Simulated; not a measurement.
# YBi2O4Cr, a composed functional: a self-consistent calculation at fixed positions

Program: an electronic-structure code (development build), plane waves with its own PAW datasets. The cell is a known structure type with other elements put in, then strained and with its atoms displaced. It was generated, and needn't be a real material.

## Input

Lengths are in Å, energies in eV and positions fractional. Keys for the starting density, mixing and convergence are left out.

```yaml
crystal:
  lattice:
    - [3.52981, -0.004598, -0.016576]
    - [-0.004598, 3.674013, -0.034808]
    - [-0.040443, -0.084925, 8.78947]
  atoms:
    - { symbol: "Y", position: [0.9496, 0.962767, 0.999098] }
    - { symbol: Bi, position: [0.520261, 0.49127, 0.741372] }
    - { symbol: Bi, position: [0.517377, 0.449792, 0.254406] }
    - { symbol: O, position: [0.504752, 0.991812, 0.826797] }
    - { symbol: O, position: [0.012924, 0.452285, 0.849237] }
    - { symbol: O, position: [0.488637, 0.999273, 0.136748] }
    - { symbol: O, position: [0.023508, 0.523574, 0.167429] }
    - { symbol: Cr, position: [0.031378, 0.03411, 0.495045] }
kpoints:
  mp_grid: { grid: [5, 5, 2], shift: [0.0, 0.5, 0.5] }
magnetization:
  spin_polarized: false
scf:
  occupations: { method: gaussian, width: 0.1093 }
  lower_state_search: "off"
hamiltonian:
  pseudopotentials: { kind: paw }
  xc: { exchange: r2scan, correlation: pbe }
basis:
  ecutwfc: 500
```

## Result

- Free energy: -34328.3036 eV per cell, -4291.0379 eV per atom (its zero depends on the PAW datasets)
- Energy extrapolated to zero smearing: -34328.2916 eV per cell
- Valence electrons: 79
- k-points at the start of the run: 25
- Spin: not polarised

Electrons near each atom are the smooth valence density's integral over a sphere (radii in Å: Y 1.40, Bi 1.40, O 0.95, Cr 1.40). The spheres may overlap, only waves up to 11 Å⁻¹ are summed, and the values aren't ionic charges.

| Atom | Electrons |
|---|---|
| Y 1 | 9.38 |
| Bi 2 | 13.46 |
| Bi 3 | 13.51 |
| O 4 | 6.00 |
| O 5 | 5.98 |
| O 6 | 6.00 |
| O 7 | 6.02 |
| Cr 8 | 12.84 |

Long-wave Fourier components of the smooth valence density, as its integral over the cell times exp(-iG·r), in electrons:

| h k l | d, Å | Re | Im |
|---|---|---|---|
| 0 0 1 | 8.788 | 8.18 | 0.04 |
| 0 0 2 | 4.394 | -10.6 | -0.17 |
| 0 1 0 | 3.674 | -1.46 | -4.63 |
| 1 0 0 | 3.530 | -2.14 | 0.76 |
| 0 1 -1 | 3.413 | -2.00 | 3.02 |
| 0 1 1 | 3.366 | -3.47 | 3.62 |
| 1 0 -1 | 3.286 | -2.60 | 4.00 |
| 1 0 1 | 3.265 | -4.32 | 1.82 |
| 0 0 3 | 2.929 | -18.9 | -2.26 |
| 0 1 -2 | 2.845 | 26.7 | 1.74 |
| 0 1 2 | 2.792 | 29.8 | 1.93 |
| 1 0 -2 | 2.764 | 27.5 | -3.59 |
| 1 0 2 | 2.739 | 26.3 | 0.51 |
| 1 -1 0 | 2.549 | 9.00 | -1.76 |

This state isn't known to be the ground state.
